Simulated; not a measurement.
# H2As4S2BaPtGe3, a composed functional: a self-consistent calculation at fixed positions

Program: an electronic-structure code (development build), plane waves with its own PAW datasets. The cell is a stack of two films. It was generated, and needn't be a real material.

## Input

Lengths are in Å, energies in eV and positions fractional. Keys for the starting density, mixing and convergence are left out.

```yaml
crystal:
  lattice:
    - [4.081286, -0.122963, 0.051652]
    - [1.396648, -9.321819, -0.062818]
    - [0.084756, 0.058335, 6.83523]
  atoms:
    - { symbol: H, position: [0.35915, 0.359987, 0.358228] }
    - { symbol: H, position: [0.858596, 0.893253, 0.148571] }
    - { symbol: As, position: [0.888732, 0.125965, 0.385592] }
    - { symbol: As, position: [0.399315, 0.120607, 0.17345] }
    - { symbol: As, position: [0.899389, 0.455921, 0.122985] }
    - { symbol: As, position: [0.396691, 0.782477, 0.39298] }
    - { symbol: S, position: [0.868534, 0.62091, 0.377572] }
    - { symbol: S, position: [0.382135, 0.623416, 0.177674] }
    - { symbol: Ba, position: [0.255806, 0.348359, 0.739449] }
    - { symbol: Pt, position: [0.911645, 0.011295, 0.743249] }
    - { symbol: Ge, position: [0.646128, 0.651259, 0.66254] }
    - { symbol: Ge, position: [0.067712, 0.729614, 0.818397] }
    - { symbol: Ge, position: [0.409268, 0.948659, 0.599558] }
kpoints:
  mp_grid: { grid: [5, 2, 3], shift: [0.0, 0.5, 0.5] }
magnetization:
  spin_polarized: false
scf:
  occupations: { method: fermi_dirac }
  lower_state_search: "off"
hamiltonian:
  pseudopotentials: { kind: paw }
  xc:
    exchange: { pbe: { weight: 1.0, kappa: 1.243, mu: 0.2227 } }
    correlation: { pbe: { weight: 1.0, beta: 0.0876 } }
basis:
  ecutwfc: 420
```

## Result

- Free energy: -52622.5672 eV per cell, -4047.8898 eV per atom (its zero depends on the PAW datasets)
- Energy extrapolated to zero smearing: -52622.4498 eV per cell
- Valence electrons: 144
- k-points at the start of the run: 15
- Spin: not polarised

Electrons near each atom are the smooth valence density's integral over a sphere (radii in Å: H 0.66, As 1.40, S 1.32, Ba 1.40, Pt 1.40, Ge 1.40). The spheres may overlap, only waves up to 11 Å⁻¹ are summed, and the values aren't ionic charges.

| Atom | Electrons |
|---|---|
| H 1 | 0.54 |
| H 2 | 0.49 |
| As 3 | 13.93 |
| As 4 | 13.78 |
| As 5 | 13.98 |
| As 6 | 14.83 |
| S 7 | 5.75 |
| S 8 | 5.57 |
| Ba 9 | 7.38 |
| Pt 10 | 17.10 |
| Ge 11 | 13.51 |
| Ge 12 | 12.90 |
| Ge 13 | 13.63 |

Long-wave Fourier components of the smooth valence density, as its integral over the cell times exp(-iG·r), in electrons:

| h k l | d, Å | Re | Im |
|---|---|---|---|
| 0 1 0 | 9.274 | 16.9 | 17.6 |
| 0 0 1 | 6.833 | -19.2 | 5.21 |
| 0 1 -1 | 5.549 | 0.21 | -21.2 |
| 0 1 1 | 5.455 | -37.2 | -4.09 |
| 0 2 0 | 4.637 | 6.63 | -23.3 |
| 1 0 0 | 4.017 | 4.66 | 0.79 |
| 1 1 0 | 3.952 | -1.33 | -17.3 |
| 0 2 -1 | 3.869 | 16.1 | 0.72 |
| 0 2 1 | 3.805 | -4.37 | 6.67 |
| 1 0 1 | 3.505 | 11.7 | 8.60 |
| 1 -1 0 | 3.468 | -9.37 | 2.23 |
| 1 1 1 | 3.450 | -24.6 | 25.7 |
| 1 0 -1 | 3.422 | 17.6 | -12.4 |
| 0 0 2 | 3.416 | -28.5 | -10.5 |

This state isn't known to be the ground state.
